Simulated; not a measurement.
# Se4Na2, PBE: a self-consistent calculation at fixed positions

Program: an electronic-structure code (development build), plane waves with its own PAW datasets. The cell is a known structure type with other elements put in, at an estimated volume. It was generated, and needn't be a real material.

## Input

Lengths are in Å, energies in eV and positions fractional. Keys for the starting density, mixing and convergence are left out.

```yaml
crystal:
  lattice:
    - [0.0, 5.890665, 0.0]
    - [6.16679, 0.0, 0.0]
    - [3.083395, 2.945333, -4.990703]
  atoms:
    - { symbol: Se, position: [0.202, 0.121, 0.0] }
    - { symbol: Se, position: [0.798, 0.879, 0.0] }
    - { symbol: Se, position: [0.298, 0.621, 0.0] }
    - { symbol: Se, position: [0.702, 0.379, 0.0] }
    - { symbol: Na, position: [0.25, 0.25, 0.5] }
    - { symbol: Na, position: [0.75, 0.75, 0.5] }
kpoints:
  mp_grid: { grid: [4, 4, 4], shift: [0.0, 0.0, 0.0] }
magnetization:
  spin_polarized: false
scf:
  occupations: { method: cold, width: 0.0493 }
  lower_state_search: "off"
hamiltonian:
  pseudopotentials: { kind: paw }
  xc: pbe
total_charge: -2
basis:
  ecutwfc: 420
```

## Result

- Free energy: -24841.3032 eV per cell, -4140.2172 eV per atom (its zero depends on the PAW datasets)
- Energy extrapolated to zero smearing: -24841.3028 eV per cell
- Valence electrons: 84
- k-points at the start of the run: 18
- Spin: not polarised

Electrons near each atom are the smooth valence density's integral over a sphere (radii in Å: Se 1.40, Na 1.40). The spheres may overlap, only waves up to 11 Å⁻¹ are summed, and the values aren't ionic charges.

| Atom | Electrons |
|---|---|
| Se 1 | 14.95 |
| Se 2 | 14.95 |
| Se 3 | 14.95 |
| Se 4 | 14.95 |
| Na 5 | 8.33 |
| Na 6 | 8.33 |

Long-wave Fourier components of the smooth valence density, as its integral over the cell times exp(-iG·r), in electrons:

| h k l | d, Å | Re | Im |
|---|---|---|---|
| 0 0 1 | 4.991 | 39.9 | 0.00 |
| 1 1 1 | 4.260 | 26.1 | 0.00 |
| 1 -1 0 | 4.260 | 26.1 | 0.00 |
| 1 1 0 | 3.240 | -3.91 | 0.00 |
| 1 -1 -1 | 3.240 | -3.91 | 0.00 |
| 1 1 2 | 3.240 | -3.91 | 0.00 |
| 1 -1 1 | 3.240 | -3.91 | 0.00 |
| 0 2 1 | 3.083 | 15.8 | 0.00 |
| 2 0 1 | 2.945 | -22.3 | 0.00 |
| 1 2 1 | 2.635 | -38.0 | 0.00 |
| 1 -2 0 | 2.635 | 38.0 | 0.00 |
| 1 -2 -1 | 2.635 | 38.0 | 0.00 |
| 1 2 2 | 2.635 | -38.0 | 0.00 |
| 0 2 0 | 2.623 | -10.6 | 0.00 |

This state isn't known to be the ground state.
